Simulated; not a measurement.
# Zr2Se2Ge2, r2SCAN: a self-consistent calculation at fixed positions

Program: an electronic-structure code (development build), plane waves with its own PAW datasets. The cell matches entry 1527644 of the Crystallography Open Database, at 1.024 times its volume per atom.

## Input

Lengths are in Å, energies in eV and positions fractional. Keys for the starting density, mixing and convergence are left out.

```yaml
crystal:
  lattice:
    - [3.73480708, 0.0, 0.0]
    - [0.0, 3.73480708, 0.0]
    - [0.0, 0.0, 8.33529124]
  atoms:
    - { symbol: Zr, position: [0.0, 0.5, 0.263] }
    - { symbol: Zr, position: [0.5, 0.0, 0.737] }
    - { symbol: Se, position: [0.0, 0.5, 0.62] }
    - { symbol: Se, position: [0.5, 0.0, 0.38] }
    - { symbol: Ge, position: [0.0, 0.0, 0.0] }
    - { symbol: Ge, position: [0.5, 0.5, 0.0] }
kpoints:
  mp_grid: { grid: [5, 5, 2], shift: [0.5, 0.5, 0.0] }
magnetization:
  spin_polarized: false
scf:
  occupations: { method: fermi_dirac }
  lower_state_search: "off"
hamiltonian:
  pseudopotentials: { kind: paw }
  xc: r2scan
basis:
  ecutwfc: 500
```

## Result

- Free energy: -27959.1555 eV per cell, -4659.8593 eV per atom (its zero depends on the PAW datasets)
- Energy extrapolated to zero smearing: -27959.1231 eV per cell
- Valence electrons: 84
- k-points at the start of the run: 12
- Spin: not polarised

Electrons near each atom are the smooth valence density's integral over a sphere (radii in Å: Zr 1.40, Se 1.40, Ge 1.40). The spheres may overlap, only waves up to 11 Å⁻¹ are summed, and the values aren't ionic charges.

| Atom | Electrons |
|---|---|
| Zr 1 | 9.92 |
| Zr 2 | 9.92 |
| Se 3 | 15.24 |
| Se 4 | 15.24 |
| Ge 5 | 13.23 |
| Ge 6 | 13.23 |

Long-wave Fourier components of the smooth valence density, as its integral over the cell times exp(-iG·r), in electrons:

| h k l | d, Å | Re | Im |
|---|---|---|---|
| 0 0 1 | 8.335 | 2.67 | 0.00 |
| 0 0 2 | 4.168 | 8.51 | 0.00 |
| 0 1 1 | 3.408 | 0.00 | -2.73 |
| 0 1 -1 | 3.408 | 0.00 | 2.73 |
| 1 0 1 | 3.408 | 0.00 | 2.73 |
| 1 0 -1 | 3.408 | 0.00 | -2.73 |
| 0 1 2 | 2.781 | 0.00 | 19.1 |
| 0 1 -2 | 2.781 | 0.00 | -19.1 |
| 1 0 2 | 2.781 | 0.00 | -19.1 |
| 1 0 -2 | 2.781 | 0.00 | 19.1 |
| 0 0 3 | 2.778 | 34.0 | 0.00 |
| 1 1 0 | 2.641 | -12.0 | 0.00 |
| 1 -1 0 | 2.641 | -12.0 | 0.00 |
| 1 1 1 | 2.518 | 32.2 | 0.00 |

This state isn't known to be the ground state.
